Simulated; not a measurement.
# SnNaS4Cu2, PBE +U: a self-consistent calculation at fixed positions

Program: an electronic-structure code (development build), plane waves with its own PAW datasets. The cell is a known structure type with other elements put in, at an estimated volume. It was generated, and needn't be a real material.

## Input

Lengths are in Å, energies in eV and positions fractional. Keys for the starting density, mixing and convergence are left out.

```yaml
crystal:
  lattice:
    - [0.0, 5.490265, 0.0]
    - [5.490265, 0.0, 0.0]
    - [2.745133, 2.745133, -5.489146]
  atoms:
    - { symbol: Sn, position: [0.5, 0.5, 0.0] }
    - { symbol: Na, position: [0.0, 0.0, 0.0] }
    - { symbol: S, position: [0.3753, 0.3753, 0.7336] }
    - { symbol: S, position: [0.6247, 0.1089, 0.2664] }
    - { symbol: S, position: [0.8911, 0.8911, 0.7336] }
    - { symbol: S, position: [0.1089, 0.6247, 0.2664] }
    - { symbol: Cu, position: [0.75, 0.25, 0.5], spin: 1.0 }
    - { symbol: Cu, position: [0.25, 0.75, 0.5], spin: -1.0 }
kpoints:
  mp_grid: { grid: [4, 4, 4], shift: [0.0, 0.0, 0.0] }
magnetization:
  spin_polarized: true
scf:
  occupations: { method: tetrahedron }
hamiltonian:
  pseudopotentials: { kind: paw }
  xc: pbe
  hubbard:
    sites: [{ species: Cu, l: d, u_eff: 1.77 }]
    projectors: all-electron-ortho-atomic
basis:
  ecutwfc: 420
```

## Result

- Free energy: -24371.4962 eV per cell, -3046.4370 eV per atom (its zero depends on the PAW datasets)
- Valence electrons: 85
- k-points at the start of the run: 14
- Spin: collinear, with every site's spin moment under 0.01 μB

Electrons near each atom are the smooth valence density's integral over a sphere (radii in Å: Sn 1.40, Na 1.40, S 1.32, Cu 1.40). The spheres may overlap, only waves up to 11 Å⁻¹ are summed, and the values aren't ionic charges.

| Atom | Electrons |
|---|---|
| Sn 1 | 12.26 |
| Na 2 | 8.85 |
| S 3 | 5.38 |
| S 4 | 5.38 |
| S 5 | 5.38 |
| S 6 | 5.38 |
| Cu 7 | 18.67 |
| Cu 8 | 18.67 |

Long-wave Fourier components of the smooth valence density, as its integral over the cell times exp(-iG·r), in electrons:

| h k l | d, Å | Re | Im |
|---|---|---|---|
| 0 0 1 | 5.489 | -17.2 | 0.00 |
| 1 0 0 | 4.910 | -2.51 | 0.00 |
| 0 1 0 | 4.910 | -2.51 | 0.00 |
| 0 1 1 | 4.910 | -2.51 | 0.00 |
| 1 0 1 | 4.910 | -2.51 | 0.00 |
| 1 1 1 | 3.882 | -15.0 | 0.00 |
| 1 -1 0 | 3.882 | -15.0 | 0.00 |
| 1 1 0 | 3.170 | 45.0 | 11.5 |
| 1 -1 -1 | 3.170 | 45.0 | -11.5 |
| 1 1 2 | 3.170 | 45.0 | -11.5 |
| 1 -1 1 | 3.170 | 45.0 | 11.5 |
| 0 1 -1 | 3.045 | -1.78 | 0.00 |
| 1 0 -1 | 3.045 | -1.78 | 0.00 |
| 0 1 2 | 3.045 | -1.78 | 0.00 |

This state isn't known to be the ground state.
